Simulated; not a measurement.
# F6MgPd, r2SCAN with spin-orbit coupling: a self-consistent calculation at fixed positions

Program: an electronic-structure code (development build), plane waves with its own PAW datasets. The cell is strained, with displaced atoms. It was generated, and needn't be a real material.

## Input

Lengths are in Å, energies in eV and positions fractional. Keys for the starting density, mixing and convergence are left out.

```yaml
crystal:
  lattice:
    - [2.427049, 4.217168, 0.001795]
    - [-2.471496, 4.242829, -0.008708]
    - [0.024292, -2.8236, 4.489906]
  atoms:
    - { symbol: F, position: [0.239687, 0.661208, 0.802798] }
    - { symbol: F, position: [0.903087, 0.255368, 0.790657] }
    - { symbol: F, position: [0.62974, 0.883984, 0.781663] }
    - { symbol: F, position: [0.786053, 0.383788, 0.218825] }
    - { symbol: F, position: [0.070996, 0.771772, 0.223253] }
    - { symbol: F, position: [0.349562, 0.110479, 0.228592] }
    - { symbol: Mg, position: [0.480442, 0.539787, 0.495076] }
    - { symbol: Pd, position: [0.02556, 0.965813, 0.984572], spin: 1, spin_axis: [0.00458, -0.53235, 0.84651] }
kpoints:
  mp_grid: { grid: [5, 5, 4], shift: [0.5, 0.5, 0.5] }
magnetization:
  noncollinear: true
  spin_orbit: true
scf:
  occupations: { method: fermi_dirac }
hamiltonian:
  pseudopotentials: { kind: paw_fr }
  xc: r2scan
basis:
  ecutwfc: 500
```

## Result

- Free energy: -13759.2891 eV per cell, -1719.9111 eV per atom (its zero depends on the PAW datasets)
- Energy extrapolated to zero smearing: -13759.2891 eV per cell
- Valence electrons: 70
- k-points at the start of the run: 100
- Spin: spinor wavefunctions, with every site's spin moment under 0.01 μB

Electrons near each atom are the smooth valence density's integral over a sphere (radii in Å: F 0.96, Mg 1.40, Pd 1.40). The spheres may overlap, only waves up to 11 Å⁻¹ are summed, and the values aren't ionic charges.

| Atom | Electrons |
|---|---|
| F 1 | 7.29 |
| F 2 | 6.79 |
| F 3 | 6.82 |
| F 4 | 6.78 |
| F 5 | 6.84 |
| F 6 | 6.85 |
| Mg 7 | 9.39 |
| Pd 8 | 20.53 |

Long-wave Fourier components of the smooth valence density, as the integral over the cell of the density times exp(-iG·r), in electrons:

| h k l | d, Å | Re | Im |
|---|---|---|---|
| 0 0 1 | 4.488 | 14.1 | 0.64 |
| 0 1 0 | 4.055 | 7.73 | 5.96 |
| 1 1 -1 | 4.037 | 8.03 | -1.30 |
| 1 0 0 | 4.030 | 10.1 | -2.76 |
| 0 1 -1 | 3.606 | 24.2 | -0.25 |
| 1 1 0 | 3.579 | 22.5 | -3.09 |
| 1 0 -1 | 3.571 | 24.4 | -0.58 |
| 1 1 -2 | 2.636 | 16.0 | -1.77 |
| 1 0 1 | 2.635 | 14.7 | -1.54 |
| 0 1 1 | 2.635 | 11.8 | 2.38 |
| 1 2 -1 | 2.455 | -0.29 | -0.83 |
| 1 -1 0 | 2.449 | 2.48 | -2.26 |
| 2 1 -1 | 2.433 | 3.12 | -3.06 |
| 0 1 -2 | 2.280 | 2.66 | 1.66 |

This state isn't known to be the ground state.
